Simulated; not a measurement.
# Bi2CdGeLa4, PBE: a self-consistent calculation at fixed positions

Program: an electronic-structure code (development build), plane waves with its own PAW datasets. The cell is a known structure type with other elements put in, at an estimated volume. It was generated, and needn't be a real material.

## Input

Lengths are in Å, energies in eV and positions fractional. Keys for the starting density, mixing and convergence are left out.

```yaml
crystal:
  lattice:
    - [-4.212371, 4.212371, 3.556583]
    - [4.212371, -4.212371, 3.556583]
    - [4.212371, 4.212371, -3.556583]
  atoms:
    - { symbol: Bi, position: [0.5, 0.0, 0.5] }
    - { symbol: Bi, position: [0.0, 0.5, 0.5] }
    - { symbol: Cd, position: [0.5, 0.5, 0.0] }
    - { symbol: Ge, position: [0.0, 0.0, 0.0] }
    - { symbol: La, position: [0.94972, 0.94972, 0.34988] }
    - { symbol: La, position: [0.05028, 0.40016, 0.0] }
    - { symbol: La, position: [0.59984, 0.59984, 0.65012] }
    - { symbol: La, position: [0.40016, 0.05028, 0.0] }
kpoints:
  mp_grid: { grid: [4, 4, 3], shift: [0.5, 0.5, 0.0] }
magnetization:
  spin_polarized: false
scf:
  occupations: { method: cold, width: 0.016 }
  lower_state_search: "off"
hamiltonian:
  pseudopotentials: { kind: paw }
  xc: pbe
basis:
  ecutwfc: 420
```

## Result

- Free energy: -62345.8411 eV per cell, -7793.2301 eV per atom (its zero depends on the PAW datasets)
- Energy extrapolated to zero smearing: -62345.8414 eV per cell
- Valence electrons: 108
- k-points at the start of the run: 16
- Spin: not polarised

Electrons near each atom are the smooth valence density's integral over a sphere (radii in Å: Bi 1.40, Cd 1.40, Ge 1.40, La 1.40). The spheres may overlap, only waves up to 11 Å⁻¹ are summed, and the values aren't ionic charges.

| Atom | Electrons |
|---|---|
| Bi 1 | 12.91 |
| Bi 2 | 12.91 |
| Cd 3 | 19.02 |
| Ge 4 | 13.45 |
| La 5 | 8.32 |
| La 6 | 8.32 |
| La 7 | 8.32 |
| La 8 | 8.32 |

Long-wave Fourier components of the smooth valence density, as its integral over the cell times exp(-iG·r), in electrons:

| h k l | d, Å | Re | Im |
|---|---|---|---|
| 0 0 1 | 5.957 | 12.3 | 0.00 |
| 1 -1 0 | 5.957 | 12.4 | 0.00 |
| 1 0 -1 | 5.435 | -2.91 | -0.01 |
| 0 1 0 | 5.435 | -2.91 | 0.00 |
| 0 1 -1 | 5.435 | -2.91 | -0.01 |
| 1 0 0 | 5.435 | -2.91 | 0.00 |
| 1 -1 1 | 4.212 | 34.3 | -0.01 |
| 1 -1 -1 | 4.212 | 34.3 | 0.01 |
| 1 1 -1 | 3.557 | 24.9 | 0.00 |
| 0 1 1 | 3.329 | -4.78 | -13.4 |
| 0 1 -2 | 3.329 | -4.77 | -13.4 |
| 1 0 1 | 3.329 | -4.78 | -13.4 |
| 1 0 -2 | 3.329 | -4.77 | -13.4 |
| 1 -2 0 | 3.329 | -4.78 | -13.4 |

This state isn't known to be the ground state.
